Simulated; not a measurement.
# B6Th, r2SCAN: a self-consistent calculation at fixed positions

Program: an electronic-structure code (development build), plane waves with its own PAW datasets. The cell is a known structure type with other elements put in, at an estimated volume, with no exact symmetry. It was generated, and needn't be a real material.

## Input

Lengths are in Å, energies in eV and positions fractional. Keys for the starting density, mixing and convergence are left out.

```yaml
crystal:
  lattice:
    - [4.17953777, -0.080459, -0.0419424]
    - [-0.080459, 4.17268517, 0.02306726]
    - [-0.0419424, 0.02306726, 4.14019242]
  atoms:
    - { symbol: B, position: [0.199593, 0.500554, 0.495165] }
    - { symbol: B, position: [0.507327, 0.199518, 0.50553] }
    - { symbol: B, position: [0.793444, 0.498899, 0.496013] }
    - { symbol: B, position: [0.491488, 0.796052, 0.493434] }
    - { symbol: B, position: [0.509988, 0.493807, 0.203535] }
    - { symbol: B, position: [0.502607, 0.491714, 0.802653] }
    - { symbol: Th, position: [0.006631, 0.004528, 0.002203] }
kpoints:
  mp_grid: { grid: [4, 4, 4], shift: [0.0, 0.5, 0.0] }
magnetization:
  spin_polarized: false
scf:
  occupations: { method: fermi_dirac }
  lower_state_search: "off"
hamiltonian:
  pseudopotentials: { kind: paw }
  xc: r2scan
basis:
  ecutwfc: 500
```

## Result

- Free energy: -14187.3284 eV per cell, -2026.7612 eV per atom (its zero depends on the PAW datasets)
- Energy extrapolated to zero smearing: -14187.2964 eV per cell
- Valence electrons: 30
- k-points at the start of the run: 32
- Spin: not polarised

Electrons near each atom are the smooth valence density's integral over a sphere (radii in Å: B 1.15, Th 1.40). The spheres may overlap, only waves up to 11 Å⁻¹ are summed, and the values aren't ionic charges.

| Atom | Electrons |
|---|---|
| B 1 | 3.54 |
| B 2 | 3.62 |
| B 3 | 3.66 |
| B 4 | 3.58 |
| B 5 | 3.68 |
| B 6 | 3.58 |
| Th 7 | 8.48 |

Long-wave Fourier components of the smooth valence density, as its integral over the cell times exp(-iG·r), in electrons:

| h k l | d, Å | Re | Im |
|---|---|---|---|
| 1 0 0 | 4.177 | -0.64 | -0.09 |
| 0 1 0 | 4.170 | -0.60 | -0.37 |
| 0 0 1 | 4.139 | -0.59 | -0.25 |
| 1 -1 0 | 3.009 | 4.81 | -0.32 |
| 1 0 -1 | 2.970 | 4.74 | -0.09 |
| 0 1 1 | 2.953 | 4.83 | -0.11 |
| 0 1 -1 | 2.922 | 4.47 | -0.21 |
| 1 0 1 | 2.911 | 4.62 | -0.18 |
| 1 1 0 | 2.896 | 4.69 | -0.28 |
| 1 -1 -1 | 2.460 | 4.31 | -0.03 |
| 1 -1 1 | 2.409 | 4.11 | -0.09 |
| 1 1 -1 | 2.380 | 3.82 | -0.08 |
| 1 1 1 | 2.366 | 3.48 | -0.14 |
| 2 0 0 | 2.088 | 2.78 | -0.26 |

This state isn't known to be the ground state.
